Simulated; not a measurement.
# ErS2La, r2SCAN: a self-consistent calculation at fixed positions

Program: an electronic-structure code (development build), plane waves with its own PAW datasets. The cell is a known structure type with other elements put in, then strained and with its atoms displaced. It was generated, and needn't be a real material.

## Input

Lengths are in Å, energies in eV and positions fractional. Keys for the starting density, mixing and convergence are left out.

```yaml
crystal:
  lattice:
    - [4.119141, -0.016343, -0.007193]
    - [-2.073724, 3.504919, 0.011693]
    - [-2.076359, 1.189442, 6.778777]
  atoms:
    - { symbol: Er, position: [0.075614, 0.954468, 0.036565] }
    - { symbol: S, position: [0.263191, 0.797591, 0.764009] }
    - { symbol: S, position: [0.829438, 0.273469, 0.2387] }
    - { symbol: La, position: [0.445947, 0.498697, 0.479398] }
kpoints:
  mp_grid: { grid: [5, 5, 3], shift: [0.5, 0.0, 0.5] }
magnetization:
  spin_polarized: false
scf:
  occupations: { method: cold, width: 0.0906 }
hamiltonian:
  pseudopotentials: { kind: paw }
  xc: r2scan
basis:
  ecutwfc: 500
```

## Result

- Free energy: -20181.2493 eV per cell, -5045.3123 eV per atom (its zero depends on the PAW datasets)
- Energy extrapolated to zero smearing: -20181.2397 eV per cell
- Valence electrons: 45
- k-points at the start of the run: 38
- Spin: not polarised

Electrons near each atom are the smooth valence density's integral over a sphere (radii in Å: Er 1.40, S 1.32, La 1.40). The spheres may overlap, only waves up to 11 Å⁻¹ are summed, and the values aren't ionic charges.

| Atom | Electrons |
|---|---|
| Er 1 | 20.08 |
| S 2 | 5.39 |
| S 3 | 5.63 |
| La 4 | 8.30 |

Long-wave Fourier components of the smooth valence density, as its integral over the cell times exp(-iG·r), in electrons:

| h k l | d, Å | Re | Im |
|---|---|---|---|
| 0 0 1 | 6.772 | 11.5 | -5.65 |
| 1 -1 -1 | 3.511 | 6.34 | -8.96 |
| 1 0 0 | 3.484 | 10.8 | -9.43 |
| 0 1 0 | 3.443 | 10.7 | 4.37 |
| 0 0 2 | 3.386 | 12.2 | -5.59 |
| 1 -1 0 | 3.355 | 9.63 | -8.86 |
| 1 0 -1 | 3.341 | 13.9 | -1.02 |
| 0 1 1 | 3.311 | 14.1 | 2.95 |
| 1 -1 -2 | 2.924 | 22.2 | -4.20 |
| 1 0 1 | 2.901 | 19.0 | -9.07 |
| 0 1 -1 | 2.874 | 20.8 | 5.48 |
| 1 -1 1 | 2.671 | 5.37 | -12.8 |
| 1 0 -2 | 2.669 | 8.73 | -0.10 |
| 0 1 2 | 2.656 | 9.24 | -2.89 |

This state isn't known to be the ground state.
